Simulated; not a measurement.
# La2S6Mn2, PBE: a self-consistent calculation at fixed positions

Program: an electronic-structure code (development build), plane waves with its own PAW datasets. The cell is disordered. It was generated, and needn't be a real material.

## Input

Lengths are in Å, energies in eV and positions fractional. Keys for the starting density, mixing and convergence are left out.

```yaml
crystal:
  lattice:
    - [4.872244, 1.111982, -0.015535]
    - [0.352138, 6.264982, 0.774452]
    - [-0.290864, 0.124754, 6.284032]
  atoms:
    - { symbol: La, position: [0.601958, 0.227353, 0.748367] }
    - { symbol: La, position: [0.359957, 0.805297, 0.624002] }
    - { symbol: S, position: [0.908069, 0.765798, 0.883357] }
    - { symbol: S, position: [0.976466, 0.740313, 0.25665] }
    - { symbol: S, position: [0.766569, 0.483973, 0.045614] }
    - { symbol: S, position: [0.51882, 0.924323, 0.201506] }
    - { symbol: S, position: [0.120444, 0.005382, 0.997429] }
    - { symbol: S, position: [0.23945, 0.294998, 0.111609] }
    - { symbol: Mn, position: [0.990117, 0.502332, 0.618607] }
    - { symbol: Mn, position: [0.831904, 0.140095, 0.302834] }
kpoints:
  mp_grid: { grid: [4, 3, 3], shift: [0.0, 0.5, 0.5] }
magnetization:
  spin_polarized: false
scf:
  occupations: { method: fermi_dirac, width: 0.0417 }
  lower_state_search: "off"
hamiltonian:
  pseudopotentials: { kind: paw }
  xc: pbe
basis:
  ecutwfc: 420
```

## Result

- Free energy: -25705.9416 eV per cell, -2570.5942 eV per atom (its zero depends on the PAW datasets)
- Energy extrapolated to zero smearing: -25705.9051 eV per cell
- Valence electrons: 88
- k-points at the start of the run: 19
- Spin: not polarised

Electrons near each atom are the smooth valence density's integral over a sphere (radii in Å: La 1.40, S 1.32, Mn 1.40). The spheres may overlap, only waves up to 11 Å⁻¹ are summed, and the values aren't ionic charges.

| Atom | Electrons |
|---|---|
| La 1 | 8.36 |
| La 2 | 8.31 |
| S 3 | 5.69 |
| S 4 | 5.51 |
| S 5 | 5.49 |
| S 6 | 5.59 |
| S 7 | 5.71 |
| S 8 | 5.38 |
| Mn 9 | 14.27 |
| Mn 10 | 14.36 |

Long-wave Fourier components of the smooth valence density, as its integral over the cell times exp(-iG·r), in electrons:

| h k l | d, Å | Re | Im |
|---|---|---|---|
| 0 0 1 | 6.207 | -2.25 | -0.14 |
| 0 1 0 | 6.004 | 2.17 | -4.05 |
| 1 0 0 | 4.788 | 16.4 | 11.3 |
| 0 1 1 | 4.702 | -0.84 | -16.3 |
| 1 1 0 | 4.401 | -1.21 | 1.85 |
| 0 1 -1 | 4.011 | 12.0 | 12.8 |
| 1 0 -1 | 3.960 | -11.2 | 2.08 |
| 1 1 1 | 3.653 | 1.13 | -9.64 |
| 1 0 1 | 3.643 | 3.00 | -3.59 |
| 1 1 -1 | 3.530 | 0.21 | 8.94 |
| 1 -1 0 | 3.313 | -18.5 | 0.20 |
| 1 -1 -1 | 3.119 | 3.98 | -0.51 |
| 0 0 2 | 3.104 | -10.9 | -10.9 |
| 0 2 0 | 3.002 | 0.84 | -5.08 |

This state isn't known to be the ground state.
